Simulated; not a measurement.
# Sb4Pr2Ni4, PBE +U: a self-consistent calculation at fixed positions

Program: an electronic-structure code (development build), plane waves with its own PAW datasets. The cell matches entry 1538982 of the Crystallography Open Database, at 1.036 times its volume per atom.

## Input

Lengths are in Å, energies in eV and positions fractional. Keys for the starting density, mixing and convergence are left out.

```yaml
crystal:
  lattice:
    - [0.0, 4.41854605, 0.0]
    - [2.20927303, -2.20927303, 5.01045112]
    - [-4.41854605, 0.0, 10.02090224]
  atoms:
    - { symbol: Sb, position: [0.1875, 0.375, 0.1875] }
    - { symbol: Sb, position: [0.6875, 0.375, 0.6875] }
    - { symbol: Sb, position: [0.3125, 0.625, 0.3125] }
    - { symbol: Sb, position: [0.8125, 0.625, 0.8125] }
    - { symbol: Pr, position: [0.0, 0.0, 0.0], spin: 2.0 }
    - { symbol: Pr, position: [0.5, 0.0, 0.5], spin: 2.0 }
    - { symbol: Ni, position: [0.125, 0.25, 0.625], spin: 2.0 }
    - { symbol: Ni, position: [0.625, 0.25, 0.125], spin: 2.0 }
    - { symbol: Ni, position: [0.375, 0.75, 0.875], spin: 2.0 }
    - { symbol: Ni, position: [0.875, 0.75, 0.375], spin: 2.0 }
kpoints:
  mp_grid: { grid: [5, 5, 3], shift: [0.0, 0.5, 0.5] }
magnetization:
  spin_polarized: true
scf:
  occupations: { method: fermi_dirac }
hamiltonian:
  pseudopotentials: { kind: paw }
  xc: pbe
  hubbard:
    projectors: all-electron-ortho-atomic
    sites:
      - { species: Ni, l: d, u_eff: 6.55 }
      - { species: Pr, l: f, u_eff: 3.39 }
basis:
  ecutwfc: 420
```

## Result

- Free energy: -63159.0038 eV per cell, -6315.9004 eV per atom (its zero depends on the PAW datasets)
- Energy extrapolated to zero smearing: -63158.9553 eV per cell
- Valence electrons: 158
- k-points at the start of the run: 38 (the crystal's symmetry wasn't imposed)
- Spin: collinear
- Total spin moment of the cell: about 4.2 μB

Electrons near each atom are the smooth valence density's integral over a sphere (radii in Å: Sb 1.40, Pr 1.40, Ni 1.38). The spheres may overlap, only waves up to 11 Å⁻¹ are summed, and the values aren't ionic charges. The spin moments are the program's own, from other spheres that don't overlap.

| Atom | Electrons | Spin moment, μB |
|---|---|---|
| Sb 1 | 13.44 | -0.01 |
| Sb 2 | 13.44 | -0.01 |
| Sb 3 | 13.44 | -0.01 |
| Sb 4 | 13.44 | -0.01 |
| Pr 5 | 10.34 | 2.05 |
| Pr 6 | 10.34 | 2.05 |
| Ni 7 | 17.90 | -0.01 |
| Ni 8 | 17.90 | -0.01 |
| Ni 9 | 17.90 | -0.01 |
| Ni 10 | 17.90 | -0.01 |

Long-wave Fourier components of the smooth valence density, as the integral over the cell of the density times exp(-iG·r), in electrons:

| h k l | d, Å | Re | Im |
|---|---|---|---|
| 0 1 2 | 5.011 | -46.6 | 0.00 |
| 0 1 0 | 4.043 | -15.2 | 0.00 |
| 0 0 2 | 4.043 | -15.2 | 0.00 |
| 1 -1 -1 | 4.043 | -15.2 | 0.00 |
| 1 0 1 | 4.043 | -15.2 | 0.00 |
| 1 -1 1 | 3.124 | -7.84 | 0.00 |
| 1 0 -1 | 3.124 | -7.84 | 0.00 |
| 0 2 2 | 2.665 | 31.8 | 0.00 |
| 1 -2 -3 | 2.665 | 31.8 | 0.00 |
| 0 1 4 | 2.665 | 31.8 | 0.00 |
| 1 1 3 | 2.665 | 31.8 | 0.00 |
| 1 -2 -1 | 2.651 | 60.7 | 0.00 |
| 1 0 3 | 2.651 | 60.7 | 0.00 |
| 1 1 1 | 2.651 | 60.7 | 0.00 |

This state isn't known to be the ground state. An open f shell has many self-consistent states, and a run often ends in a higher one.
